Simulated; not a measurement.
# Ba3Cs3Na3, r2SCAN with spin-orbit coupling: a self-consistent calculation at fixed positions

Program: an electronic-structure code (development build), plane waves with its own PAW datasets. The cell is a known structure type with other elements put in, at an estimated volume. It was generated, and needn't be a real material.

## Input

Lengths are in Å, energies in eV and positions fractional. Keys for the starting density, mixing and convergence are left out.

```yaml
crystal:
  lattice:
    - [4.532148, 7.849907, 0.0]
    - [-4.532148, 7.849907, 0.0]
    - [0.0, 0.0, 5.371474]
  atoms:
    - { symbol: Ba, position: [0.4195, 0.5805, 0.0] }
    - { symbol: Ba, position: [0.5805, 0.0, 0.0] }
    - { symbol: Ba, position: [0.0, 0.4195, 0.0] }
    - { symbol: Cs, position: [0.0, 0.0, 0.0] }
    - { symbol: Na, position: [0.241, 0.0, 0.5] }
    - { symbol: Na, position: [0.0, 0.759, 0.5] }
    - { symbol: Na, position: [0.759, 0.241, 0.5] }
    - { symbol: Cs, position: [0.6667, 0.6666, 0.5] }
    - { symbol: Cs, position: [0.3333, 0.3334, 0.5] }
kpoints:
  mp_grid: { grid: [3, 3, 4], shift: [0.0, 0.0, 0.0] }
magnetization:
  noncollinear: true
  spin_orbit: true
scf:
  occupations: { method: fermi_dirac }
hamiltonian:
  pseudopotentials: { kind: paw_fr }
  xc: r2scan
basis:
  ecutwfc: 500
```

## Result

- Free energy: -39334.5614 eV per cell, -4370.5068 eV per atom (its zero depends on the PAW datasets)
- Energy extrapolated to zero smearing: -39334.4275 eV per cell
- Valence electrons: 84
- k-points at the start of the run: 12
- Spin: spinor wavefunctions, with every site's spin moment under 0.01 μB

Electrons near each atom are the smooth valence density's integral over a sphere (radii in Å: Ba 1.40, Cs 1.40, Na 1.40). The spheres may overlap, only waves up to 11 Å⁻¹ are summed, and the values aren't ionic charges.

| Atom | Electrons |
|---|---|
| Ba 1 | 7.36 |
| Ba 2 | 7.36 |
| Ba 3 | 7.36 |
| Cs 4 | 6.73 |
| Na 5 | 8.31 |
| Na 6 | 8.31 |
| Na 7 | 8.31 |
| Cs 8 | 6.73 |
| Cs 9 | 6.73 |

Long-wave Fourier components of the smooth valence density, as its integral over the cell times exp(-iG·r), in electrons:

| h k l | d, Å | Re | Im |
|---|---|---|---|
| 0 1 0 | 7.850 | 3.23 | 0.00 |
| 1 0 0 | 7.850 | 3.24 | 0.00 |
| 1 1 0 | 7.850 | 3.24 | 0.00 |
| 0 0 1 | 5.372 | -9.61 | 0.00 |
| 1 -1 0 | 4.532 | 1.74 | -3.86 |
| 1 2 0 | 4.532 | 1.74 | -3.86 |
| 2 1 0 | 4.532 | 1.74 | 3.86 |
| 0 1 1 | 4.433 | -2.51 | 0.00 |
| 0 1 -1 | 4.433 | -2.51 | 0.00 |
| 1 0 1 | 4.433 | -2.52 | 0.00 |
| 1 0 -1 | 4.433 | -2.52 | 0.00 |
| 1 1 1 | 4.433 | -2.52 | 0.00 |
| 1 1 -1 | 4.433 | -2.52 | 0.00 |
| 0 2 0 | 3.925 | 2.83 | 0.00 |

This state isn't known to be the ground state.
